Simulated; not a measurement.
# Au8Sn4Rb2, r2SCAN: a self-consistent calculation at fixed positions

Program: an electronic-structure code (development build), plane waves with its own PAW datasets. The cell is a slab in vacuum. It was generated, and needn't be a real material.

## Input

Lengths are in Å, energies in eV and positions fractional. Keys for the starting density, mixing and convergence are left out.

```yaml
crystal:
  lattice:
    - [7.377742, 0.0, 0.0]
    - [2.862404, -6.699333, 0.0]
    - [0.0, 0.0, 21.52385492]
  atoms:
    - { symbol: Au, position: [0.22901, 0.269722, 0.48663616] }
    - { symbol: Au, position: [0.584543, 0.6138, 0.39948574] }
    - { symbol: Au, position: [0.740895, 0.772579, 0.59532653] }
    - { symbol: Au, position: [0.892071, 0.918192, 0.39756819] }
    - { symbol: Au, position: [0.565745, 0.240016, 0.3976703] }
    - { symbol: Au, position: [0.405363, 0.106166, 0.59850455] }
    - { symbol: Au, position: [0.256382, 0.955659, 0.40101076] }
    - { symbol: Au, position: [0.906053, 0.596685, 0.48537172] }
    - { symbol: Sn, position: [0.576107, 0.940206, 0.48329039] }
    - { symbol: Sn, position: [0.92941, 0.293861, 0.39865029] }
    - { symbol: Sn, position: [0.067582, 0.435651, 0.60508933] }
    - { symbol: Sn, position: [0.218919, 0.567233, 0.39491067] }
    - { symbol: Rb, position: [0.068032, 0.930782, 0.54127044] }
    - { symbol: Rb, position: [0.559217, 0.440427, 0.54387557] }
kpoints:
  mp_grid: { grid: [3, 3, 1], shift: [0.5, 0.5, 0.0] }
magnetization:
  spin_polarized: false
scf:
  occupations: { method: fermi_dirac }
  lower_state_search: "off"
hamiltonian:
  pseudopotentials: { kind: paw }
  xc: r2scan
efield:
  axis: 3
  dipole_correction: true
  amplitude: 0.058
basis:
  ecutwfc: 500
```

## Result

- Free energy: -136016.9517 eV per cell, -9715.4965 eV per atom (its zero depends on the PAW datasets)
- Energy extrapolated to zero smearing: -136016.8210 eV per cell
- Valence electrons: 226
- k-points at the start of the run: 5
- Spin: not polarised

Electrons near each atom are the smooth valence density's integral over a sphere (radii in Å: Au 1.40, Sn 1.40, Rb 1.40). The spheres may overlap, only waves up to 11 Å⁻¹ are summed, and the values aren't ionic charges.

| Atom | Electrons |
|---|---|
| Au 1 | 18.01 |
| Au 2 | 17.90 |
| Au 3 | 17.91 |
| Au 4 | 17.91 |
| Au 5 | 17.92 |
| Au 6 | 17.89 |
| Au 7 | 17.89 |
| Au 8 | 18.01 |
| Sn 9 | 12.32 |
| Sn 10 | 12.26 |
| Sn 11 | 12.22 |
| Sn 12 | 12.21 |
| Rb 13 | 7.50 |
| Rb 14 | 7.49 |

Long-wave Fourier components of the smooth valence density, as its integral over the cell times exp(-iG·r), in electrons:

| h k l | d, Å | Re | Im |
|---|---|---|---|
| 0 0 1 | 21.524 | -192 | -31.4 |
| 0 0 2 | 10.762 | 108 | 48.8 |
| 0 0 3 | 7.175 | -10.2 | -45.8 |
| 1 0 0 | 6.784 | -2.99 | 2.74 |
| 0 1 0 | 6.699 | 4.76 | -0.24 |
| 1 0 1 | 6.471 | 2.27 | -2.01 |
| 1 0 -1 | 6.471 | 1.10 | -2.11 |
| 0 1 1 | 6.397 | -3.71 | -0.03 |
| 0 1 -1 | 6.397 | -3.08 | 0.63 |
| 1 1 0 | 6.118 | -50.9 | 3.35 |
| 1 1 1 | 5.885 | 45.9 | -36.3 |
| 1 1 -1 | 5.885 | 48.8 | 31.3 |
| 1 0 2 | 5.739 | 1.25 | 0.55 |
| 1 0 -2 | 5.739 | 2.37 | -0.16 |

This state isn't known to be the ground state.
